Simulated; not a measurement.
# B3N6NaSr4, PBE: a self-consistent calculation at fixed positions

Program: an electronic-structure code (development build), plane waves with its own PAW datasets. The cell is disordered. It was generated, and needn't be a real material.

## Input

Lengths are in Å, energies in eV and positions fractional. Keys for the starting density, mixing and convergence are left out.

```yaml
crystal:
  lattice:
    - [6.33573, 0.049714, 0.857387]
    - [0.151019, 6.539214, -0.153476]
    - [0.426925, -0.706287, 5.700426]
  atoms:
    - { symbol: B, position: [0.61345, 0.120947, 0.024817] }
    - { symbol: B, position: [0.352926, 0.96434, 0.182437] }
    - { symbol: B, position: [0.105797, 0.345998, 0.886187] }
    - { symbol: "N", position: [0.898126, 0.184103, 0.053302] }
    - { symbol: "N", position: [0.338144, 0.678358, 0.065835] }
    - { symbol: "N", position: [0.392343, 0.249577, 0.865419] }
    - { symbol: "N", position: [0.001193, 0.225166, 0.613053] }
    - { symbol: "N", position: [0.70293, 0.422859, 0.296738] }
    - { symbol: "N", position: [0.572911, 0.866817, 0.820994] }
    - { symbol: Na, position: [0.926271, 0.689614, 0.394113] }
    - { symbol: Sr, position: [0.657456, 0.091372, 0.482003] }
    - { symbol: Sr, position: [0.301279, 0.37476, 0.318239] }
    - { symbol: Sr, position: [0.719814, 0.508355, 0.871429] }
    - { symbol: Sr, position: [0.184074, 0.923117, 0.76311] }
kpoints:
  mp_grid: { grid: [3, 3, 3], shift: [0.5, 0.0, 0.0] }
magnetization:
  spin_polarized: false
scf:
  occupations: { method: fermi_dirac }
  lower_state_search: "off"
hamiltonian:
  pseudopotentials: { kind: paw }
  xc: pbe
basis:
  ecutwfc: 420
```

## Result

- Free energy: -18425.1453 eV per cell, -1316.0818 eV per atom (its zero depends on the PAW datasets)
- Energy extrapolated to zero smearing: -18425.0485 eV per cell
- Valence electrons: 88
- k-points at the start of the run: 14
- Spin: not polarised

Electrons near each atom are the smooth valence density's integral over a sphere (radii in Å: B 1.15, N 1.02, Na 1.40, Sr 1.40). The spheres may overlap, only waves up to 11 Å⁻¹ are summed, and the values aren't ionic charges.

| Atom | Electrons |
|---|---|
| B 1 | 2.44 |
| B 2 | 2.35 |
| B 3 | 2.44 |
| N 4 | 4.53 |
| N 5 | 4.46 |
| N 6 | 4.64 |
| N 7 | 4.59 |
| N 8 | 4.51 |
| N 9 | 4.55 |
| Na 10 | 8.32 |
| Sr 11 | 8.20 |
| Sr 12 | 8.21 |
| Sr 13 | 8.18 |
| Sr 14 | 8.14 |

Long-wave Fourier components of the smooth valence density, as its integral over the cell times exp(-iG·r), in electrons:

| h k l | d, Å | Re | Im |
|---|---|---|---|
| 0 1 0 | 6.463 | -0.55 | -9.89 |
| 1 0 0 | 6.247 | -2.71 | 3.77 |
| 0 0 1 | 5.571 | 2.59 | 2.19 |
| 1 0 1 | 4.678 | -6.72 | -4.80 |
| 1 1 0 | 4.630 | -0.58 | -1.93 |
| 0 1 -1 | 4.581 | -1.53 | -10.1 |
| 1 -1 0 | 4.365 | -3.52 | -5.86 |
| 1 -1 1 | 3.951 | 0.84 | 3.63 |
| 0 1 1 | 3.933 | -2.92 | 10.5 |
| 1 0 -1 | 3.780 | -9.06 | -4.47 |
| 1 1 1 | 3.646 | 20.1 | -11.7 |
| 1 1 -1 | 3.481 | -5.91 | -11.5 |
| 0 2 0 | 3.232 | -3.85 | -0.27 |
| 2 0 0 | 3.123 | -6.52 | 2.11 |

This state isn't known to be the ground state.
